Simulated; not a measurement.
# Ni3ZnN, r2SCAN: a self-consistent calculation at fixed positions

Program: an electronic-structure code (development build), plane waves with its own PAW datasets. The cell is a known structure type with other elements put in, at an estimated volume. It was generated, and needn't be a real material.

## Input

Lengths are in Å, energies in eV and positions fractional. Keys for the starting density, mixing and convergence are left out.

```yaml
crystal:
  lattice:
    - [3.75654979, 0.0, 0.0]
    - [0.0, 3.75654979, 0.0]
    - [0.0, 0.0, 3.75654979]
  atoms:
    - { symbol: Ni, position: [0.0, 0.5, 0.5] }
    - { symbol: Ni, position: [0.5, 0.0, 0.5] }
    - { symbol: Ni, position: [0.5, 0.5, 0.0] }
    - { symbol: Zn, position: [0.0, 0.0, 0.0] }
    - { symbol: "N", position: [0.5, 0.5, 0.5] }
kpoints:
  mp_grid: { grid: [5, 5, 5], shift: [0.0, 0.0, 0.0] }
magnetization:
  spin_polarized: false
scf:
  occupations: { method: tetrahedron }
  lower_state_search: "off"
hamiltonian:
  pseudopotentials: { kind: paw }
  xc: r2scan
basis:
  ecutwfc: 500
```

## Result

- Free energy: -21247.1797 eV per cell, -4249.4359 eV per atom (its zero depends on the PAW datasets)
- Valence electrons: 71
- k-points at the start of the run: 10
- Spin: not polarised

Electrons near each atom are the smooth valence density's integral over a sphere (radii in Å: Ni 1.38, Zn 1.40, N 1.02). The spheres may overlap, only waves up to 11 Å⁻¹ are summed, and the values aren't ionic charges.

| Atom | Electrons |
|---|---|
| Ni 1 | 18.32 |
| Ni 2 | 18.32 |
| Ni 3 | 18.32 |
| Zn 4 | 11.42 |
| N 5 | 5.24 |

Long-wave Fourier components of the smooth valence density, as its integral over the cell times exp(-iG·r), in electrons:

| h k l | d, Å | Re | Im |
|---|---|---|---|
| 0 0 1 | 3.756 | -9.32 | 0.00 |
| 0 1 0 | 3.756 | -9.32 | 0.00 |
| 1 0 0 | 3.756 | -9.32 | 0.00 |
| 0 1 1 | 2.656 | -2.01 | 0.00 |
| 0 1 -1 | 2.656 | -2.01 | 0.00 |
| 1 0 1 | 2.656 | -2.01 | 0.00 |
| 1 0 -1 | 2.656 | -2.01 | 0.00 |
| 1 1 0 | 2.656 | -2.01 | 0.00 |
| 1 -1 0 | 2.656 | -2.01 | 0.00 |
| 1 1 1 | 2.169 | 38.0 | 0.00 |
| 1 1 -1 | 2.169 | 38.0 | 0.00 |
| 1 -1 1 | 2.169 | 38.0 | 0.00 |
| 1 -1 -1 | 2.169 | 38.0 | 0.00 |
| 0 0 2 | 1.878 | 37.8 | 0.00 |

This state isn't known to be the ground state.
